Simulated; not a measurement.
# Cr2O8S2, a composed functional: a self-consistent calculation at fixed positions

Program: an electronic-structure code (development build), plane waves with its own PAW datasets. The cell is a known structure type with other elements put in, at an estimated volume. It was generated, and needn't be a real material.

## Input

Lengths are in Å, energies in eV and positions fractional. Keys for the starting density, mixing and convergence are left out.

```yaml
crystal:
  lattice:
    - [2.60668279, 3.96539349, 0.0]
    - [2.60668279, -3.96539349, 0.0]
    - [0.0, 0.0, -6.40975923]
  atoms:
    - { symbol: Cr, position: [0.0, 0.0, 0.0] }
    - { symbol: Cr, position: [0.0, 0.0, 0.5] }
    - { symbol: O, position: [0.25, 0.75, 0.98] }
    - { symbol: O, position: [0.75, 0.25, 0.48] }
    - { symbol: O, position: [0.75, 0.25, 0.02] }
    - { symbol: O, position: [0.25, 0.75, 0.52] }
    - { symbol: S, position: [0.35, 0.65, 0.75] }
    - { symbol: S, position: [0.65, 0.35, 0.25] }
    - { symbol: O, position: [0.722, 0.778, 0.75] }
    - { symbol: O, position: [0.278, 0.222, 0.25] }
    - { symbol: O, position: [0.778, 0.722, 0.25] }
    - { symbol: O, position: [0.222, 0.278, 0.75] }
kpoints:
  mp_grid: { grid: [4, 4, 3], shift: [0.0, 0.0, 0.0] }
magnetization:
  spin_polarized: false
scf:
  occupations: { method: gaussian, width: 0.1508 }
  lower_state_search: "off"
hamiltonian:
  pseudopotentials: { kind: paw }
  xc: { exchange: r2scan, correlation: pbe }
basis:
  ecutwfc: 500
```

## Result

- Free energy: -13114.9084 eV per cell, -1092.9090 eV per atom (its zero depends on the PAW datasets)
- Energy extrapolated to zero smearing: -13114.8868 eV per cell
- Valence electrons: 88
- k-points at the start of the run: 14
- Spin: not polarised

Electrons near each atom are the smooth valence density's integral over a sphere (radii in Å: Cr 1.40, O 0.95, S 1.32). The spheres may overlap, only waves up to 11 Å⁻¹ are summed, and the values aren't ionic charges.

| Atom | Electrons |
|---|---|
| Cr 1 | 13.67 |
| Cr 2 | 13.67 |
| O 3 | 5.72 |
| O 4 | 5.72 |
| O 5 | 5.72 |
| O 6 | 5.72 |
| S 7 | 7.36 |
| S 8 | 7.36 |
| O 9 | 5.84 |
| O 10 | 5.84 |
| O 11 | 5.84 |
| O 12 | 5.84 |

Long-wave Fourier components of the smooth valence density, as its integral over the cell times exp(-iG·r), in electrons:

| h k l | d, Å | Re | Im |
|---|---|---|---|
| 0 1 0 | 4.356 | 18.2 | 0.00 |
| 1 0 0 | 4.356 | 18.2 | 0.00 |
| 1 -1 0 | 3.965 | 18.2 | 0.00 |
| 0 1 1 | 3.603 | -7.10 | 0.00 |
| 0 1 -1 | 3.603 | 7.10 | 0.00 |
| 1 0 1 | 3.603 | 7.10 | 0.00 |
| 1 0 -1 | 3.603 | -7.10 | 0.00 |
| 1 -1 1 | 3.372 | -11.5 | 0.00 |
| 1 -1 -1 | 3.372 | 11.5 | 0.00 |
| 0 0 2 | 3.205 | 13.9 | 0.00 |
| 1 1 0 | 2.607 | 20.1 | 0.00 |
| 0 1 2 | 2.582 | 18.7 | 0.00 |
| 0 1 -2 | 2.582 | 18.7 | 0.00 |
| 1 0 2 | 2.582 | 18.7 | 0.00 |

This state isn't known to be the ground state.
